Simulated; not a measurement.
# Sr2MoFeO6, a composed functional: a self-consistent calculation at fixed positions

Program: an electronic-structure code (development build), plane waves with its own PAW datasets. The cell is strained, with displaced atoms. It was generated, and needn't be a real material.

## Input

Lengths are in Å, energies in eV and positions fractional. Keys for the starting density, mixing and convergence are left out.

```yaml
crystal:
  lattice:
    - [-0.200472, 5.900979, 0.053681]
    - [5.39702, -0.200472, 0.071168]
    - [2.547782, 2.812167, -3.887587]
  atoms:
    - { symbol: Sr, position: [0.728461, 0.242398, 0.520474] }
    - { symbol: Sr, position: [0.257739, 0.754454, 0.479258] }
    - { symbol: Mo, position: [0.490121, 0.494053, 0.010079] }
    - { symbol: Fe, position: [0.996672, 0.010651, 0.003083] }
    - { symbol: O, position: [0.222997, 0.233669, 0.540269] }
    - { symbol: O, position: [0.773301, 0.749969, 0.472591] }
    - { symbol: O, position: [0.270955, 0.261718, 0.977797] }
    - { symbol: O, position: [0.242788, 0.759557, 0.998503] }
    - { symbol: O, position: [0.742443, 0.746314, 0.003678] }
    - { symbol: O, position: [0.752308, 0.240299, 0.997341] }
kpoints:
  mp_grid: { grid: [4, 4, 5], shift: [0.0, 0.5, 0.0] }
magnetization:
  spin_polarized: false
scf:
  occupations: { method: fermi_dirac }
  lower_state_search: "off"
hamiltonian:
  pseudopotentials: { kind: paw }
  xc: { exchange: { rpbe: 0.34, rpw86: 0.66 }, correlation: pbe }
basis:
  ecutwfc: 420
```

## Result

- Free energy: -20064.3534 eV per cell, -2006.4353 eV per atom (its zero depends on the PAW datasets)
- Energy extrapolated to zero smearing: -20064.2989 eV per cell
- Valence electrons: 86
- k-points at the start of the run: 40
- Spin: not polarised

Electrons near each atom are the smooth valence density's integral over a sphere (radii in Å: Sr 1.40, Mo 1.40, Fe 1.40, O 0.95). The spheres may overlap, only waves up to 11 Å⁻¹ are summed, and the values aren't ionic charges.

| Atom | Electrons |
|---|---|
| Sr 1 | 8.03 |
| Sr 2 | 8.02 |
| Mo 3 | 13.08 |
| Fe 4 | 16.72 |
| O 5 | 5.70 |
| O 6 | 5.69 |
| O 7 | 5.76 |
| O 8 | 5.65 |
| O 9 | 5.71 |
| O 10 | 5.66 |

Long-wave Fourier components of the smooth valence density, as the integral over the cell of the density times exp(-iG·r), in electrons:

| h k l | d, Å | Re | Im |
|---|---|---|---|
| 1 0 0 | 4.767 | 2.90 | -0.31 |
| 1 0 1 | 4.676 | 3.39 | 0.00 |
| 0 1 0 | 4.506 | 4.35 | -1.19 |
| 0 1 1 | 4.395 | 7.13 | -0.83 |
| 1 -1 0 | 4.123 | 20.4 | 0.21 |
| 0 0 1 | 3.948 | 20.6 | 0.27 |
| 1 1 1 | 3.840 | 20.3 | -0.53 |
| 2 0 1 | 2.944 | 18.7 | 1.19 |
| 1 -1 1 | 2.861 | 18.1 | 1.60 |
| 1 -1 -1 | 2.843 | 18.1 | 1.44 |
| 1 1 0 | 2.799 | 17.9 | 0.83 |
| 1 1 2 | 2.709 | 17.2 | -0.56 |
| 0 2 1 | 2.693 | 16.8 | -1.06 |
| 2 -1 0 | 2.529 | 5.11 | 0.62 |

This state isn't known to be the ground state. Spin polarisation was switched off, and a magnetic state may lie much lower.
